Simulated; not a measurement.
# Zn6Ge3La2, PBE: a self-consistent calculation at fixed positions

Program: an electronic-structure code (development build), plane waves with its own PAW datasets. The cell is strained, with displaced atoms. It was generated, and needn't be a real material.

## Input

Lengths are in Å, energies in eV and positions fractional. Keys for the starting density, mixing and convergence are left out.

```yaml
crystal:
  lattice:
    - [7.690265, -0.031114, -0.002607]
    - [-3.872078, 6.652764, -0.015651]
    - [-0.001404, -0.010539, 4.12705]
  atoms:
    - { symbol: Zn, position: [0.200763, 0.986652, 0.064863] }
    - { symbol: Zn, position: [0.785721, 0.776644, 0.95834] }
    - { symbol: Zn, position: [0.973958, 0.1835, 0.983306] }
    - { symbol: Ge, position: [0.408112, 0.006471, 0.529722] }
    - { symbol: Ge, position: [0.613551, 0.630353, 0.51792] }
    - { symbol: Ge, position: [0.986986, 0.368338, 0.490858] }
    - { symbol: La, position: [0.350438, 0.68818, 0.010076] }
    - { symbol: La, position: [0.698012, 0.369096, 0.049177] }
    - { symbol: Zn, position: [0.712145, 0.994008, 0.472477] }
    - { symbol: Zn, position: [0.289384, 0.295045, 0.539716] }
    - { symbol: Zn, position: [0.033317, 0.740404, 0.530945] }
kpoints:
  mp_grid: { grid: [3, 3, 4], shift: [0.0, 0.5, 0.0] }
magnetization:
  spin_polarized: false
scf:
  occupations: { method: gaussian, width: 0.0874 }
  lower_state_search: "off"
hamiltonian:
  pseudopotentials: { kind: paw }
  xc: pbe
basis:
  ecutwfc: 420
```

## Result

- Free energy: -45302.8222 eV per cell, -4118.4384 eV per atom (its zero depends on the PAW datasets)
- Energy extrapolated to zero smearing: -45302.8183 eV per cell
- Valence electrons: 136
- k-points at the start of the run: 19
- Spin: not polarised

Electrons near each atom are the smooth valence density's integral over a sphere (radii in Å: Zn 1.40, Ge 1.40, La 1.40). The spheres may overlap, only waves up to 11 Å⁻¹ are summed, and the values aren't ionic charges.

| Atom | Electrons |
|---|---|
| Zn 1 | 11.38 |
| Zn 2 | 11.60 |
| Zn 3 | 11.38 |
| Ge 4 | 13.18 |
| Ge 5 | 13.33 |
| Ge 6 | 13.19 |
| La 7 | 8.31 |
| La 8 | 8.29 |
| Zn 9 | 11.42 |
| Zn 10 | 11.19 |
| Zn 11 | 11.30 |

Long-wave Fourier components of the smooth valence density, as its integral over the cell times exp(-iG·r), in electrons:

| h k l | d, Å | Re | Im |
|---|---|---|---|
| 1 -1 0 | 6.678 | 6.27 | 2.24 |
| 0 1 0 | 6.637 | 10.7 | 3.62 |
| 1 0 0 | 6.631 | 6.56 | 3.43 |
| 0 0 1 | 4.127 | -22.1 | 2.73 |
| 1 -2 0 | 3.849 | -22.7 | -15.6 |
| 2 -1 0 | 3.845 | -22.0 | 13.8 |
| 1 1 0 | 3.822 | -14.3 | -18.7 |
| 1 -1 1 | 3.514 | 8.33 | 2.27 |
| 0 1 -1 | 3.513 | 9.10 | 4.39 |
| 1 0 -1 | 3.509 | 10.9 | 2.78 |
| 1 -1 -1 | 3.508 | 9.99 | -7.38 |
| 1 0 1 | 3.499 | 10.4 | 1.65 |
| 0 1 1 | 3.497 | 3.59 | -0.43 |
| 2 -2 0 | 3.339 | -4.34 | 2.54 |

This state isn't known to be the ground state.
